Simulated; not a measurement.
# Cd3Nb, PBE: a self-consistent calculation at fixed positions

Program: an electronic-structure code (development build), plane waves with its own PAW datasets. The cell is strained, with displaced atoms. It was generated, and needn't be a real material.

## Input

Lengths are in Å, energies in eV and positions fractional. Keys for the starting density, mixing and convergence are left out.

```yaml
crystal:
  lattice:
    - [4.203924, 0.000667, 0.001021]
    - [0.000667, 4.125787, 0.006754]
    - [0.001021, 0.006754, 4.115829]
  atoms:
    - { symbol: Cd, position: [0.007783, 0.459319, 0.466132] }
    - { symbol: Cd, position: [0.473629, 0.988871, 0.566641] }
    - { symbol: Cd, position: [0.471417, 0.520413, 0.983788] }
    - { symbol: Nb, position: [0.937888, 0.984095, 0.02623] }
kpoints:
  mp_grid: { grid: [4, 4, 5], shift: [0.0, 0.5, 0.5] }
magnetization:
  spin_polarized: false
scf:
  occupations: { method: fermi_dirac }
  lower_state_search: "off"
hamiltonian:
  pseudopotentials: { kind: paw }
  xc: pbe
basis:
  ecutwfc: 420
```

## Result

- Free energy: -29314.0648 eV per cell, -7328.5162 eV per atom (its zero depends on the PAW datasets)
- Energy extrapolated to zero smearing: -29314.0346 eV per cell
- Valence electrons: 73
- k-points at the start of the run: 40
- Spin: not polarised

Electrons near each atom are the smooth valence density's integral over a sphere (radii in Å: Cd 1.40, Nb 1.40). The spheres may overlap, only waves up to 11 Å⁻¹ are summed, and the values aren't ionic charges.

| Atom | Electrons |
|---|---|
| Cd 1 | 19.05 |
| Cd 2 | 19.09 |
| Cd 3 | 19.08 |
| Nb 4 | 11.33 |

Long-wave Fourier components of the smooth valence density, as its integral over the cell times exp(-iG·r), in electrons:

| h k l | d, Å | Re | Im |
|---|---|---|---|
| 1 0 0 | 4.204 | -7.15 | -2.82 |
| 0 1 0 | 4.126 | -6.36 | 0.03 |
| 0 0 1 | 4.116 | -5.39 | 3.26 |
| 1 1 0 | 2.945 | -6.87 | -2.05 |
| 1 -1 0 | 2.944 | -6.94 | 8.64 |
| 1 0 1 | 2.942 | -6.61 | -7.71 |
| 1 0 -1 | 2.940 | -9.41 | 13.2 |
| 0 1 1 | 2.919 | -7.35 | 10.4 |
| 0 1 -1 | 2.909 | -5.05 | -0.92 |
| 1 1 1 | 2.398 | 37.1 | 5.83 |
| 1 -1 -1 | 2.397 | 35.0 | 4.46 |
| 1 -1 1 | 2.392 | 36.9 | 0.51 |
| 1 1 -1 | 2.392 | 35.2 | 9.21 |
| 2 0 0 | 2.102 | 30.9 | 8.48 |

This state isn't known to be the ground state.
